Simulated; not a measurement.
# GeBa, a composed functional: a self-consistent calculation at fixed positions

Program: an electronic-structure code (development build), plane waves with its own PAW datasets. The cell is a known structure type with other elements put in, at an estimated volume. It was generated, and needn't be a real material.

## Input

Lengths are in Å, energies in eV and positions fractional. Keys for the starting density, mixing and convergence are left out.

```yaml
crystal:
  lattice:
    - [0.0, 3.14135, 3.14135]
    - [3.14135, 0.0, 3.14135]
    - [3.14135, 3.14135, 0.0]
  atoms:
    - { symbol: Ge, position: [0.0, 0.0, 0.0] }
    - { symbol: Ba, position: [0.5, 0.5, 0.5] }
kpoints:
  mp_grid: { grid: [3, 3, 3], shift: [0, 0, 0] }
magnetization:
  spin_polarized: false
scf:
  occupations: { method: methfessel_paxton, width: 0.1003 }
hamiltonian:
  pseudopotentials: { kind: paw }
  xc:
    exchange: hjs_pbesol
    correlation: pbesol
    exx: { coeff: 0.272, omega: 0.247 }
basis:
  ecutwfc: 420
```

## Result

The hybrid ran on the mesh above. Its free energy and density were then corrected to a 5×5×5 mesh, by adding the change that a PBEsol run showed between the two meshes.

- Free energy: -10159.7778 eV per cell, -5079.8889 eV per atom (its zero depends on the PAW datasets)
- Valence electrons: 24
- k-points at the start of the run: 4
- Spin: not polarised

Electrons near each atom are the smooth valence density's integral over a sphere (radii in Å: Ge 1.40, Ba 1.40). The spheres may overlap, only waves up to 11 Å⁻¹ are summed, and the values aren't ionic charges.

| Atom | Electrons |
|---|---|
| Ge 1 | 12.86 |
| Ba 2 | 7.57 |

Long-wave Fourier components of the smooth valence density, as its integral over the cell times exp(-iG·r), in electrons:

| h k l | d, Å | Re | Im |
|---|---|---|---|
| 0 0 1 | 3.627 | 6.07 | 0.00 |
| 0 1 0 | 3.627 | 6.07 | 0.00 |
| 1 0 0 | 3.627 | 6.07 | 0.00 |
| 1 1 1 | 3.627 | 6.07 | 0.00 |
| 0 1 1 | 3.141 | 13.7 | 0.00 |
| 1 0 1 | 3.141 | 13.7 | 0.00 |
| 1 1 0 | 3.141 | 13.7 | 0.00 |
| 0 1 -1 | 2.221 | 9.39 | 0.00 |
| 1 0 -1 | 2.221 | 9.39 | 0.00 |
| 1 1 2 | 2.221 | 9.39 | 0.00 |
| 1 2 1 | 2.221 | 9.39 | 0.00 |
| 1 -1 0 | 2.221 | 9.39 | 0.00 |
| 2 1 1 | 2.221 | 9.39 | 0.00 |
| 0 1 2 | 1.894 | 6.27 | 0.00 |

This state isn't known to be the ground state.
